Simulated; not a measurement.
# PdPtF6, r2SCAN: a self-consistent calculation at fixed positions

Program: an electronic-structure code (development build), plane waves with its own PAW datasets. The cell is a slab in vacuum. It was generated, and needn't be a real material.

## Input

Lengths are in Å, energies in eV and positions fractional. Keys for the starting density, mixing and convergence are left out.

```yaml
crystal:
  lattice:
    - [5.036539, 0.0, 0.0]
    - [-0.286737, -7.203454, 0.0]
    - [0.0, 0.0, 19.02855827]
  atoms:
    - { symbol: Pd, position: [0.602151, 0.61408, 0.54070197] }
    - { symbol: Pt, position: [0.589635, 0.137154, 0.55010735] }
    - { symbol: F, position: [0.96503, 0.515872, 0.48862729] }
    - { symbol: F, position: [0.452555, 0.32683, 0.553303] }
    - { symbol: F, position: [0.33999, 0.643395, 0.44669701] }
    - { symbol: F, position: [0.689569, 0.181187, 0.45681756] }
    - { symbol: F, position: [0.750554, 0.879673, 0.53902346] }
    - { symbol: F, position: [0.301824, 0.020909, 0.5093733] }
kpoints:
  mp_grid: { grid: [4, 3, 1], shift: [0.0, 0.0, 0.0] }
magnetization:
  spin_polarized: false
scf:
  occupations: { method: gaussian, width: 0.0427 }
  lower_state_search: "off"
hamiltonian:
  pseudopotentials: { kind: paw }
  xc: r2scan
efield:
  axis: 3
  dipole_correction: true
basis:
  ecutwfc: 500
```

## Result

- Free energy: -24363.7295 eV per cell, -3045.4662 eV per atom (its zero depends on the PAW datasets)
- Energy extrapolated to zero smearing: -24363.7203 eV per cell
- Valence electrons: 78
- k-points at the start of the run: 7
- Spin: not polarised

Electrons near each atom are the smooth valence density's integral over a sphere (radii in Å: Pd 1.40, Pt 1.40, F 0.96). The spheres may overlap, only waves up to 11 Å⁻¹ are summed, and the values aren't ionic charges.

| Atom | Electrons |
|---|---|
| Pd 1 | 16.85 |
| Pt 2 | 18.61 |
| F 3 | 6.51 |
| F 4 | 7.20 |
| F 5 | 6.48 |
| F 6 | 6.65 |
| F 7 | 6.71 |
| F 8 | 6.71 |

Long-wave Fourier components of the smooth valence density, as the integral over the cell of the density times exp(-iG·r), in electrons:

| h k l | d, Å | Re | Im |
|---|---|---|---|
| 0 0 1 | 19.029 | -74.5 | 9.42 |
| 0 0 2 | 9.514 | 64.8 | -17.4 |
| 0 1 0 | 7.204 | -1.55 | -3.57 |
| 0 1 1 | 6.737 | 3.49 | 4.97 |
| 0 1 -1 | 6.737 | -0.50 | 1.40 |
| 0 0 3 | 6.343 | -50.4 | 22.9 |
| 0 1 2 | 5.743 | -4.77 | -5.40 |
| 0 1 -2 | 5.743 | 2.15 | 1.18 |
| 1 0 0 | 5.033 | -31.7 | 17.0 |
| 1 0 1 | 4.865 | 24.5 | -23.7 |
| 1 0 -1 | 4.865 | 35.1 | -8.70 |
| 0 1 3 | 4.760 | 5.03 | 4.91 |
| 0 1 -3 | 4.760 | -3.00 | -3.72 |
| 0 0 4 | 4.757 | 33.7 | -25.3 |

This state isn't known to be the ground state.
